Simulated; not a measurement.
# Co4Cs4Mo2, r2SCAN: a self-consistent calculation at fixed positions

Program: an electronic-structure code (development build), plane waves with its own PAW datasets. The cell is a slab in vacuum. It was generated, and needn't be a real material.

## Input

Lengths are in Å, energies in eV and positions fractional. Keys for the starting density, mixing and convergence are left out.

```yaml
crystal:
  lattice:
    - [8.804737, 0.0, 0.0]
    - [1.293915, 5.96405, 0.0]
    - [0.0, 0.0, 13.928067]
  atoms:
    - { symbol: Co, position: [0.018385, 0.445097, 0.128912] }
    - { symbol: Co, position: [0.482028, 0.071435, 0.054923] }
    - { symbol: Co, position: [0.05982, 0.859614, 0.156652] }
    - { symbol: Co, position: [0.538564, 0.301526, 0.229512] }
    - { symbol: Cs, position: [0.645061, 0.811249, 0.234458] }
    - { symbol: Cs, position: [0.843091, 0.237834, 0.359007] }
    - { symbol: Cs, position: [0.362527, 0.559516, 0.070072] }
    - { symbol: Cs, position: [0.211501, 0.551473, 0.349188] }
    - { symbol: Mo, position: [0.770408, 0.223888, 0.102906] }
    - { symbol: Mo, position: [0.249632, 0.141101, 0.184653] }
kpoints:
  mp_grid: { grid: [2, 3, 1], shift: [0.0, 0.5, 0.0] }
magnetization:
  spin_polarized: false
scf:
  occupations: { method: fermi_dirac, width: 0.0374 }
  lower_state_search: "off"
hamiltonian:
  pseudopotentials: { kind: paw }
  xc: r2scan
basis:
  ecutwfc: 500
```

## Result

- Free energy: -53183.3208 eV per cell, -5318.3321 eV per atom (its zero depends on the PAW datasets)
- Energy extrapolated to zero smearing: -53183.2663 eV per cell
- Valence electrons: 132
- k-points at the start of the run: 4
- Spin: not polarised

Electrons near each atom are the smooth valence density's integral over a sphere (radii in Å: Co 1.39, Cs 1.40, Mo 1.40). The spheres may overlap, only waves up to 11 Å⁻¹ are summed, and the values aren't ionic charges.

| Atom | Electrons |
|---|---|
| Co 1 | 16.22 |
| Co 2 | 16.19 |
| Co 3 | 16.16 |
| Co 4 | 16.34 |
| Cs 5 | 6.72 |
| Cs 6 | 6.70 |
| Cs 7 | 6.73 |
| Cs 8 | 6.69 |
| Mo 9 | 12.16 |
| Mo 10 | 12.30 |

Long-wave Fourier components of the smooth valence density, as its integral over the cell times exp(-iG·r), in electrons:

| h k l | d, Å | Re | Im |
|---|---|---|---|
| 0 0 1 | 13.928 | 53.5 | -94.6 |
| 1 0 0 | 8.605 | -2.68 | -6.79 |
| 1 0 1 | 7.320 | -9.28 | -7.06 |
| 1 0 -1 | 7.320 | 0.26 | -2.79 |
| 0 0 2 | 6.964 | -21.7 | -59.3 |
| 0 1 0 | 5.964 | 4.56 | -31.9 |
| 0 1 1 | 5.483 | -11.9 | -13.1 |
| 0 1 -1 | 5.483 | 32.7 | -11.6 |
| 1 1 0 | 5.475 | 0.16 | 19.6 |
| 1 0 2 | 5.413 | -9.89 | -6.58 |
| 1 0 -2 | 5.413 | 3.30 | 9.04 |
| 1 1 1 | 5.096 | 4.64 | 2.86 |
| 1 1 -1 | 5.096 | -23.4 | 9.68 |
| 0 0 3 | 4.643 | -28.0 | -21.9 |

This state isn't known to be the ground state.
